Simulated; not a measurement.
# ScPb, r2SCAN: a self-consistent calculation at fixed positions

Program: an electronic-structure code (development build), plane waves with its own PAW datasets. The cell is a known structure type with other elements put in, at an estimated volume. It was generated, and needn't be a real material.

## Input

Lengths are in Å, energies in eV and positions fractional. Keys for the starting density, mixing and convergence are left out.

```yaml
crystal:
  lattice:
    - [0.0, 2.777924, 2.777924]
    - [2.777924, 0.0, 2.777924]
    - [2.777924, 2.777924, 0.0]
  atoms:
    - { symbol: Sc, position: [0.5, 0.5, 0.5] }
    - { symbol: Pb, position: [0.0, 0.0, 0.0] }
kpoints:
  mp_grid: { grid: [6, 6, 6], shift: [0.0, 0.0, 0.0] }
magnetization:
  spin_polarized: false
scf:
  occupations: { method: fermi_dirac }
  lower_state_search: "off"
hamiltonian:
  pseudopotentials: { kind: paw }
  xc: r2scan
basis:
  ecutwfc: 500
```

## Result

- Free energy: -14061.5743 eV per cell, -7030.7872 eV per atom (its zero depends on the PAW datasets)
- Energy extrapolated to zero smearing: -14061.5543 eV per cell
- Valence electrons: 25
- k-points at the start of the run: 16
- Spin: not polarised

Electrons near each atom are the smooth valence density's integral over a sphere (radii in Å: Sc 1.40, Pb 1.40). The spheres may overlap, only waves up to 11 Å⁻¹ are summed, and the values aren't ionic charges.

| Atom | Electrons |
|---|---|
| Sc 1 | 9.77 |
| Pb 2 | 12.48 |

Long-wave Fourier components of the smooth valence density, as its integral over the cell times exp(-iG·r), in electrons:

| h k l | d, Å | Re | Im |
|---|---|---|---|
| 0 0 1 | 3.208 | 1.38 | 0.00 |
| 0 1 0 | 3.208 | 1.38 | 0.00 |
| 1 0 0 | 3.208 | 1.38 | 0.00 |
| 1 1 1 | 3.208 | 1.38 | 0.00 |
| 0 1 1 | 2.778 | 12.8 | 0.00 |
| 1 0 1 | 2.778 | 12.8 | 0.00 |
| 1 1 0 | 2.778 | 12.8 | 0.00 |
| 0 1 -1 | 1.964 | 8.07 | 0.00 |
| 1 0 -1 | 1.964 | 8.07 | 0.00 |
| 1 1 2 | 1.964 | 8.07 | 0.00 |
| 1 2 1 | 1.964 | 8.07 | 0.00 |
| 1 -1 0 | 1.964 | 8.07 | 0.00 |
| 2 1 1 | 1.964 | 8.07 | 0.00 |
| 0 1 2 | 1.675 | -0.16 | 0.00 |

This state isn't known to be the ground state.
